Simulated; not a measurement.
# Eu2Mo, PBEsol: a self-consistent calculation at fixed positions

Program: an electronic-structure code (development build), plane waves with its own PAW datasets. The cell is a known structure type with other elements put in, at an estimated volume. It was generated, and needn't be a real material.

## Input

Lengths are in Å, energies in eV and positions fractional. Keys for the starting density, mixing and convergence are left out.

```yaml
crystal:
  lattice:
    - [0.0, 3.68577, 0.0]
    - [3.68577, 0.0, 0.0]
    - [1.842885, 1.842885, -5.288278]
  atoms:
    - { symbol: Eu, position: [0.328, 0.328, 0.344] }
    - { symbol: Eu, position: [0.672, 0.672, 0.656] }
    - { symbol: Mo, position: [0.0, 0.0, 0.0] }
kpoints:
  mp_grid: { grid: [5, 5, 4], shift: [0.5, 0.5, 0.5] }
magnetization:
  spin_polarized: false
scf:
  occupations: { method: fermi_dirac }
  lower_state_search: "off"
hamiltonian:
  pseudopotentials: { kind: paw }
  xc: pbesol
basis:
  ecutwfc: 420
```

## Result

- Free energy: -22212.4067 eV per cell, -7404.1356 eV per atom (its zero depends on the PAW datasets)
- Energy extrapolated to zero smearing: -22211.7724 eV per cell
- Valence electrons: 48
- k-points at the start of the run: 30
- Spin: not polarised

Electrons near each atom are the smooth valence density's integral over a sphere (radii in Å: Eu 1.40, Mo 1.40). The spheres may overlap, only waves up to 11 Å⁻¹ are summed, and the values aren't ionic charges.

| Atom | Electrons |
|---|---|
| Eu 1 | 14.97 |
| Eu 2 | 14.97 |
| Mo 3 | 12.37 |

Long-wave Fourier components of the smooth valence density, as its integral over the cell times exp(-iG·r), in electrons:

| h k l | d, Å | Re | Im |
|---|---|---|---|
| 0 0 1 | 5.288 | -3.89 | 0.00 |
| 0 1 0 | 3.481 | -1.37 | 0.00 |
| 1 0 0 | 3.481 | -1.37 | 0.00 |
| 0 1 1 | 3.481 | -1.37 | 0.00 |
| 1 0 1 | 3.481 | -1.37 | 0.00 |
| 0 0 2 | 2.644 | 0.14 | 0.00 |
| 1 1 1 | 2.606 | 23.1 | 0.00 |
| 1 -1 0 | 2.606 | 23.1 | 0.00 |
| 0 1 2 | 2.548 | 22.4 | 0.00 |
| 0 1 -1 | 2.548 | 22.4 | 0.00 |
| 1 0 2 | 2.548 | 22.4 | 0.00 |
| 1 0 -1 | 2.548 | 22.4 | 0.00 |
| 1 1 0 | 2.338 | -2.62 | 0.00 |
| 1 1 2 | 2.338 | -2.62 | 0.00 |

This state isn't known to be the ground state.
